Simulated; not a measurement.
# Nd4Zn4, PBE: a self-consistent calculation at fixed positions

Program: an electronic-structure code (development build), plane waves with its own PAW datasets. The cell is strained, with displaced atoms. It was generated, and needn't be a real material.

## Input

Lengths are in Å, energies in eV and positions fractional. Keys for the starting density, mixing and convergence are left out.

```yaml
crystal:
  lattice:
    - [7.390972, 3.644742, -0.260171]
    - [-0.023251, 7.335986, -0.161908]
    - [-0.089608, -0.080954, 3.751348]
  atoms:
    - { symbol: Nd, position: [0.978832, 0.993877, 0.009034] }
    - { symbol: Nd, position: [0.971003, 0.501625, 0.017967] }
    - { symbol: Nd, position: [0.463017, 0.297868, 0.973418] }
    - { symbol: Nd, position: [0.492998, 0.71111, 0.998978] }
    - { symbol: Zn, position: [0.238501, 0.137973, 0.521733] }
    - { symbol: Zn, position: [0.264407, 0.658685, 0.521191] }
    - { symbol: Zn, position: [0.74193, 0.402196, 0.461657] }
    - { symbol: Zn, position: [0.689333, 0.89447, 0.544464] }
kpoints:
  mp_grid: { grid: [3, 3, 5], shift: [0.5, 0.0, 0.5] }
magnetization:
  spin_polarized: false
scf:
  occupations: { method: fermi_dirac }
  lower_state_search: "off"
hamiltonian:
  pseudopotentials: { kind: paw }
  xc: pbe
basis:
  ecutwfc: 420
```

## Result

- Free energy: -42595.1451 eV per cell, -5324.3931 eV per atom (its zero depends on the PAW datasets)
- Energy extrapolated to zero smearing: -42593.9417 eV per cell
- Valence electrons: 104
- k-points at the start of the run: 23
- Spin: not polarised

Electrons near each atom are the smooth valence density's integral over a sphere (radii in Å: Nd 1.40, Zn 1.40). The spheres may overlap, only waves up to 11 Å⁻¹ are summed, and the values aren't ionic charges.

| Atom | Electrons |
|---|---|
| Nd 1 | 11.50 |
| Nd 2 | 11.52 |
| Nd 3 | 11.56 |
| Nd 4 | 11.66 |
| Zn 5 | 11.12 |
| Zn 6 | 11.35 |
| Zn 7 | 11.29 |
| Zn 8 | 11.12 |

Long-wave Fourier components of the smooth valence density, as its integral over the cell times exp(-iG·r), in electrons:

| h k l | d, Å | Re | Im |
|---|---|---|---|
| 1 0 0 | 7.396 | -4.96 | -0.28 |
| 0 1 0 | 6.589 | -5.50 | 2.04 |
| 1 1 0 | 6.548 | 3.30 | -5.32 |
| 1 -1 0 | 4.106 | 4.21 | 1.61 |
| 2 1 0 | 4.077 | 1.02 | -6.64 |
| 0 0 1 | 3.745 | -3.99 | 2.96 |
| 2 0 0 | 3.698 | -3.68 | 2.39 |
| 1 2 0 | 3.665 | -5.27 | 11.1 |
| 1 0 -1 | 3.408 | 1.06 | 4.71 |
| 1 1 -1 | 3.339 | 7.12 | 7.53 |
| 0 2 0 | 3.295 | 2.16 | 1.23 |
| 0 1 -1 | 3.281 | -2.78 | -4.24 |
| 1 0 1 | 3.278 | 6.53 | -1.96 |
| 2 2 0 | 3.274 | 7.90 | 1.75 |

This state isn't known to be the ground state.
